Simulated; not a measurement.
# P2Lu2Au2SiTe2, a composed functional: a self-consistent calculation at fixed positions

Program: an electronic-structure code (development build), plane waves with its own PAW datasets. The cell is a stack of two films. It was generated, and needn't be a real material.

## Input

Lengths are in Å, energies in eV and positions fractional. Keys for the starting density, mixing and convergence are left out.

```yaml
crystal:
  lattice:
    - [4.346176, -0.057516, 0.074449]
    - [-0.091838, 6.939966, -0.079411]
    - [0.143705, -0.095998, 8.147394]
  atoms:
    - { symbol: P, position: [0.707574, 0.929757, 0.10149] }
    - { symbol: P, position: [0.754289, 0.445604, 0.38552] }
    - { symbol: Lu, position: [0.291351, 0.655044, 0.252417] }
    - { symbol: Lu, position: [0.308318, 0.142925, 0.255428] }
    - { symbol: Au, position: [0.741282, 0.350843, 0.077047] }
    - { symbol: Au, position: [0.753305, 0.829406, 0.399648] }
    - { symbol: Si, position: [0.398199, 0.0754, 0.578775] }
    - { symbol: Te, position: [0.857914, 0.316697, 0.734765] }
    - { symbol: Te, position: [0.32301, 0.818721, 0.885806] }
kpoints:
  mp_grid: { grid: [4, 3, 3], shift: [0.0, 0.0, 0.5] }
magnetization:
  spin_polarized: false
scf:
  occupations: { method: fermi_dirac, width: 0.0236 }
  lower_state_search: "off"
hamiltonian:
  pseudopotentials: { kind: paw }
  xc: { exchange: r2scan, correlation: pbe }
basis:
  ecutwfc: 500
```

## Result

- Free energy: -71953.0804 eV per cell, -7994.7867 eV per atom (its zero depends on the PAW datasets)
- Energy extrapolated to zero smearing: -71953.0775 eV per cell
- Valence electrons: 134
- k-points at the start of the run: 19
- Spin: not polarised

Electrons near each atom are the smooth valence density's integral over a sphere (radii in Å: P 1.39, Lu 1.40, Au 1.40, Si 1.40, Te 1.40). The spheres may overlap, only waves up to 11 Å⁻¹ are summed, and the values aren't ionic charges.

| Atom | Electrons |
|---|---|
| P 1 | 4.59 |
| P 2 | 4.44 |
| Lu 3 | 22.86 |
| Lu 4 | 22.88 |
| Au 5 | 17.86 |
| Au 6 | 17.98 |
| Si 7 | 2.88 |
| Te 8 | 13.96 |
| Te 9 | 14.00 |

Long-wave Fourier components of the smooth valence density, as its integral over the cell times exp(-iG·r), in electrons:

| h k l | d, Å | Re | Im |
|---|---|---|---|
| 0 0 1 | 8.142 | 7.14 | -44.9 |
| 0 1 0 | 6.937 | 2.20 | 1.14 |
| 0 1 -1 | 5.340 | -15.2 | -7.42 |
| 0 1 1 | 5.223 | 0.97 | -11.0 |
| 1 0 0 | 4.343 | -13.4 | -5.17 |
| 0 0 2 | 4.071 | -34.6 | 11.7 |
| 1 0 1 | 3.888 | -24.7 | 10.3 |
| 1 0 -1 | 3.779 | 15.7 | -21.0 |
| 1 -1 0 | 3.725 | -24.0 | -2.73 |
| 1 1 0 | 3.639 | 8.68 | -19.0 |
| 0 1 -2 | 3.546 | 32.0 | -5.62 |
| 0 1 2 | 3.477 | -26.9 | 19.9 |
| 0 2 0 | 3.468 | -31.6 | 6.18 |
| 1 -1 1 | 3.442 | -28.6 | -23.5 |

This state isn't known to be the ground state.
